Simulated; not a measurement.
# Se2CrCu, BLYP: a self-consistent calculation at fixed positions

Program: an electronic-structure code (development build), plane waves with its own PAW datasets. The cell matches entry 1534299 of the Crystallography Open Database, at 1.013 times its volume per atom.

## Input

Lengths are in Å, energies in eV and positions fractional. Keys for the starting density, mixing and convergence are left out.

```yaml
crystal:
  lattice:
    - [3.692224, 0.0, 0.0]
    - [-1.846112, 3.19756, 0.0]
    - [-1.846112, 1.065853, 6.485166]
  atoms:
    - { symbol: Se, position: [0.261, 0.739, 0.783] }
    - { symbol: Cr, position: [0.0, 0.0, 0.0] }
    - { symbol: Cu, position: [0.144, 0.856, 0.432] }
    - { symbol: Se, position: [0.739, 0.261, 0.217] }
kpoints:
  mp_grid: { grid: [6, 6, 3], shift: [0.5, 0.5, 0.0] }
magnetization:
  spin_polarized: false
scf:
  occupations: { method: fermi_dirac, width: 0.0872 }
  lower_state_search: "off"
hamiltonian:
  pseudopotentials: { kind: paw }
  xc: blyp
basis:
  ecutwfc: 420
```

## Result

- Free energy: -20979.5772 eV per cell, -5244.8943 eV per atom (its zero depends on the PAW datasets)
- Energy extrapolated to zero smearing: -20979.4900 eV per cell
- Valence electrons: 65
- k-points at the start of the run: 33
- Spin: not polarised

Electrons near each atom are the smooth valence density's integral over a sphere (radii in Å: Se 1.40, Cr 1.40, Cu 1.40). The spheres may overlap, only waves up to 11 Å⁻¹ are summed, and the values aren't ionic charges.

| Atom | Electrons |
|---|---|
| Se 1 | 15.18 |
| Cr 2 | 13.30 |
| Cu 3 | 18.58 |
| Se 4 | 15.21 |

Long-wave Fourier components of the smooth valence density, as its integral over the cell times exp(-iG·r), in electrons:

| h k l | d, Å | Re | Im |
|---|---|---|---|
| 0 0 1 | 6.485 | 2.44 | -7.32 |
| 0 0 2 | 3.243 | -1.22 | 11.4 |
| 0 1 0 | 3.155 | 17.3 | 11.7 |
| 1 0 0 | 3.155 | 17.3 | -11.7 |
| 1 -1 -1 | 3.155 | 17.3 | 11.7 |
| 1 0 -1 | 3.038 | -15.8 | 14.2 |
| 0 1 1 | 3.038 | -15.8 | -14.2 |
| 1 -1 0 | 3.038 | -15.8 | -14.2 |
| 0 1 -1 | 2.672 | 15.7 | -6.32 |
| 1 0 1 | 2.672 | 15.7 | 6.32 |
| 1 -1 -2 | 2.672 | 15.7 | -6.32 |
| 0 1 2 | 2.470 | -0.78 | 12.9 |
| 1 0 -2 | 2.470 | -0.78 | -12.9 |
| 1 -1 1 | 2.470 | -0.78 | 12.9 |

This state isn't known to be the ground state.
